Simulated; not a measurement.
# ClBi2N4Tm, r2SCAN: a self-consistent calculation at fixed positions

Program: an electronic-structure code (development build), plane waves with its own PAW datasets. The cell is a known structure type with other elements put in, then strained and with its atoms displaced. It was generated, and needn't be a real material.

## Input

Lengths are in Å, energies in eV and positions fractional. Keys for the starting density, mixing and convergence are left out.

```yaml
crystal:
  lattice:
    - [3.802984, 0.028809, -0.015488]
    - [0.028809, 3.916225, -0.048453]
    - [-0.035831, -0.112094, 8.592285]
  atoms:
    - { symbol: Cl, position: [0.012219, 0.985091, 0.505561] }
    - { symbol: Bi, position: [0.488341, 0.501539, 0.713461] }
    - { symbol: Bi, position: [0.50348, 0.503366, 0.278231] }
    - { symbol: "N", position: [0.49913, 0.010851, 0.853258] }
    - { symbol: "N", position: [0.99115, 0.5049, 0.852605] }
    - { symbol: "N", position: [0.492928, 0.99646, 0.155965] }
    - { symbol: "N", position: [0.999241, 0.512857, 0.146493] }
    - { symbol: Tm, position: [0.995522, 0.003577, 0.997935], spin: 2.0 }
kpoints:
  mp_grid: { grid: [5, 5, 2], shift: [0.5, 0.5, 0.5] }
magnetization:
  spin_polarized: true
scf:
  occupations: { method: fermi_dirac }
hamiltonian:
  pseudopotentials: { kind: paw }
  xc: r2scan
basis:
  ecutwfc: 500
```

## Result

- Free energy: -40366.0419 eV per cell, -5045.7552 eV per atom (its zero depends on the PAW datasets)
- Energy extrapolated to zero smearing: -40365.9584 eV per cell
- Valence electrons: 80
- k-points at the start of the run: 25
- Spin: collinear
- Total spin moment of the cell: about 1.0 μB

Electrons near each atom are the smooth valence density's integral over a sphere (radii in Å: Cl 1.28, Bi 1.40, N 1.02, Tm 1.40). The spheres may overlap, only waves up to 11 Å⁻¹ are summed, and the values aren't ionic charges. The spin moments are the program's own, from other spheres that don't overlap.

| Atom | Electrons | Spin moment, μB |
|---|---|---|
| Cl 1 | 6.22 | 0.01 |
| Bi 2 | 12.81 | 0.00 |
| Bi 3 | 12.90 | 0.00 |
| N 4 | 4.77 | -0.27 |
| N 5 | 4.78 | -0.30 |
| N 6 | 4.79 | -0.20 |
| N 7 | 4.80 | -0.20 |
| Tm 8 | 21.06 | 2.05 |

Long-wave Fourier components of the smooth valence density, as its integral over the cell times exp(-iG·r), in electrons:

| h k l | d, Å | Re | Im |
|---|---|---|---|
| 0 0 1 | 8.590 | 21.0 | 0.22 |
| 0 0 2 | 4.295 | -0.75 | -0.73 |
| 0 1 0 | 3.915 | 2.87 | 0.61 |
| 1 0 0 | 3.803 | 2.95 | -0.31 |
| 0 1 -1 | 3.597 | 15.9 | -1.02 |
| 0 1 1 | 3.529 | 16.8 | -0.38 |
| 1 0 -1 | 3.487 | 16.0 | 0.34 |
| 1 0 1 | 3.467 | 17.1 | 1.56 |
| 0 1 -2 | 2.930 | 31.9 | -1.32 |
| 0 0 3 | 2.863 | 8.01 | 2.11 |
| 1 0 -2 | 2.858 | 33.0 | -0.19 |
| 0 1 2 | 2.857 | 32.1 | 0.69 |
| 1 0 2 | 2.836 | 31.5 | 1.21 |
| 1 1 0 | 2.748 | 19.4 | 0.44 |

A later search on this cell and these settings reached a state 1.3 meV per atom lower, so the state above isn't the ground state. An open f shell has many self-consistent states, and a run often ends in a higher one.
